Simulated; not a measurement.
# Cr2Cl6Cs2, PBE +U: a self-consistent calculation at fixed positions

Program: an electronic-structure code (development build), plane waves with its own PAW datasets. The cell is a known structure type with other elements put in, at an estimated volume. It was generated, and needn't be a real material.

## Input

Lengths are in Å, energies in eV and positions fractional. Keys for the starting density, mixing and convergence are left out.

```yaml
crystal:
  lattice:
    - [0.0, 5.19373691, 5.19373691]
    - [5.19373691, 0.0, 5.19373691]
    - [5.19373691, 5.19373691, 0.0]
  atoms:
    - { symbol: Cr, position: [0.0, 0.0, 0.0], spin: 4.0 }
    - { symbol: Cr, position: [0.5, 0.5, 0.5], spin: 4.0 }
    - { symbol: Cl, position: [0.75, 0.25, 0.25] }
    - { symbol: Cl, position: [0.25, 0.75, 0.75] }
    - { symbol: Cl, position: [0.25, 0.75, 0.25] }
    - { symbol: Cl, position: [0.75, 0.25, 0.75] }
    - { symbol: Cl, position: [0.25, 0.25, 0.75] }
    - { symbol: Cl, position: [0.75, 0.75, 0.25] }
    - { symbol: Cs, position: [0.25, 0.25, 0.25] }
    - { symbol: Cs, position: [0.75, 0.75, 0.75] }
kpoints:
  mp_grid: { grid: [3, 3, 3], shift: [0.0, 0.0, 0.0] }
magnetization:
  spin_polarized: true
scf:
  occupations: { method: fermi_dirac }
hamiltonian:
  pseudopotentials: { kind: paw }
  xc: pbe
  hubbard:
    projectors: all-electron-ortho-atomic
    sites: [{ species: Cr, l: d, u_eff: 4.29 }]
basis:
  ecutwfc: 420
```

## Result

- Free energy: -24584.8939 eV per cell, -2458.4894 eV per atom (its zero depends on the PAW datasets)
- Energy extrapolated to zero smearing: -24584.8924 eV per cell
- Valence electrons: 88
- k-points at the start of the run: 14 (the crystal's symmetry wasn't imposed)
- Spin: collinear
- Total spin moment of the cell: about 8.0 μB

Electrons near each atom are the smooth valence density's integral over a sphere (radii in Å: Cr 1.40, Cl 1.28, Cs 1.40). The spheres may overlap, only waves up to 11 Å⁻¹ are summed, and the values aren't ionic charges. The spin moments are the program's own, from other spheres that don't overlap.

| Atom | Electrons | Spin moment, μB |
|---|---|---|
| Cr 1 | 12.70 | 3.64 |
| Cr 2 | 12.70 | 3.64 |
| Cl 3 | 6.23 | -0.02 |
| Cl 4 | 6.23 | -0.02 |
| Cl 5 | 6.23 | -0.03 |
| Cl 6 | 6.23 | -0.03 |
| Cl 7 | 6.23 | -0.03 |
| Cl 8 | 6.23 | -0.03 |
| Cs 9 | 6.69 | 0.00 |
| Cs 10 | 6.69 | 0.00 |

Long-wave Fourier components of the smooth valence density, as its integral over the cell times exp(-iG·r), in electrons:

| h k l | d, Å | Re | Im |
|---|---|---|---|
| 0 1 1 | 5.194 | 22.8 | 0.00 |
| 1 0 1 | 5.194 | 22.8 | 0.00 |
| 1 1 0 | 5.194 | 22.8 | 0.00 |
| 0 1 -1 | 3.672 | 20.0 | 0.00 |
| 1 0 -1 | 3.672 | 20.0 | 0.00 |
| 1 1 2 | 3.672 | 20.0 | 0.00 |
| 1 2 1 | 3.672 | 20.0 | 0.00 |
| 1 -1 0 | 3.672 | 20.0 | 0.00 |
| 2 1 1 | 3.672 | 20.0 | 0.00 |
| 1 0 2 | 3.132 | -0.05 | 0.00 |
| 1 1 -1 | 3.132 | 0.05 | 0.00 |
| 1 2 0 | 3.132 | 0.05 | 0.00 |
| 1 -1 1 | 3.132 | -0.05 | 0.00 |
| 2 0 1 | 3.132 | -0.05 | 0.00 |

This state isn't known to be the ground state.
